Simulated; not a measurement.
# TmB2Rh3, r2SCAN: a self-consistent calculation at fixed positions

Program: an electronic-structure code (development build), plane waves with its own PAW datasets. The cell is a known structure type with other elements put in, at an estimated volume. It was generated, and needn't be a real material.

## Input

Lengths are in Å, energies in eV and positions fractional. Keys for the starting density, mixing and convergence are left out.

```yaml
crystal:
  lattice:
    - [5.091085, 0.0, 0.0]
    - [-2.545543, 4.409009, 0.0]
    - [0.0, 0.0, 3.115839]
  atoms:
    - { symbol: Tm, position: [0.0, 0.0, 0.0] }
    - { symbol: B, position: [0.3333, 0.6667, 0.0] }
    - { symbol: B, position: [0.6666, 0.3333, 0.0] }
    - { symbol: Rh, position: [0.5, 0.0, 0.5] }
    - { symbol: Rh, position: [0.5, 0.5, 0.5] }
    - { symbol: Rh, position: [0.0, 0.5, 0.5] }
kpoints:
  mp_grid: { grid: [4, 4, 6], shift: [0.0, 0.0, 0.5] }
magnetization:
  spin_polarized: false
scf:
  occupations: { method: fermi_dirac }
  lower_state_search: standard
hamiltonian:
  pseudopotentials: { kind: paw }
  xc: r2scan
basis:
  ecutwfc: 500
```

## Result

- Free energy: -32484.3003 eV per cell, -5414.0501 eV per atom (its zero depends on the PAW datasets)
- Energy extrapolated to zero smearing: -32484.1288 eV per cell
- Valence electrons: 80
- k-points at the start of the run: 48 (the crystal's symmetry wasn't imposed)
- Spin: not polarised

Electrons near each atom are the smooth valence density's integral over a sphere (radii in Å: Tm 1.40, B 1.15, Rh 1.40). The spheres may overlap, only waves up to 11 Å⁻¹ are summed, and the values aren't ionic charges.

| Atom | Electrons |
|---|---|
| Tm 1 | 21.08 |
| B 2 | 3.24 |
| B 3 | 3.24 |
| Rh 4 | 17.04 |
| Rh 5 | 17.04 |
| Rh 6 | 17.04 |

Long-wave Fourier components of the smooth valence density, as its integral over the cell times exp(-iG·r), in electrons:

| h k l | d, Å | Re | Im |
|---|---|---|---|
| 1 -1 0 | 4.409 | 3.17 | 0.00 |
| 0 1 0 | 4.409 | 3.17 | 0.00 |
| 1 0 0 | 4.409 | 3.17 | 0.00 |
| 0 0 1 | 3.116 | -14.2 | 0.00 |
| 1 -2 0 | 2.546 | 6.86 | 0.00 |
| 2 -1 0 | 2.546 | 6.86 | 0.00 |
| 1 1 0 | 2.546 | 6.86 | 0.00 |
| 1 -1 1 | 2.545 | 22.3 | 0.00 |
| 1 -1 -1 | 2.545 | 22.3 | 0.00 |
| 0 1 1 | 2.545 | 22.3 | 0.00 |
| 0 1 -1 | 2.545 | 22.3 | 0.00 |
| 1 0 1 | 2.545 | 22.3 | 0.00 |
| 1 0 -1 | 2.545 | 22.3 | 0.00 |
| 2 -2 0 | 2.204 | 34.9 | 0.00 |

This state isn't known to be the ground state.
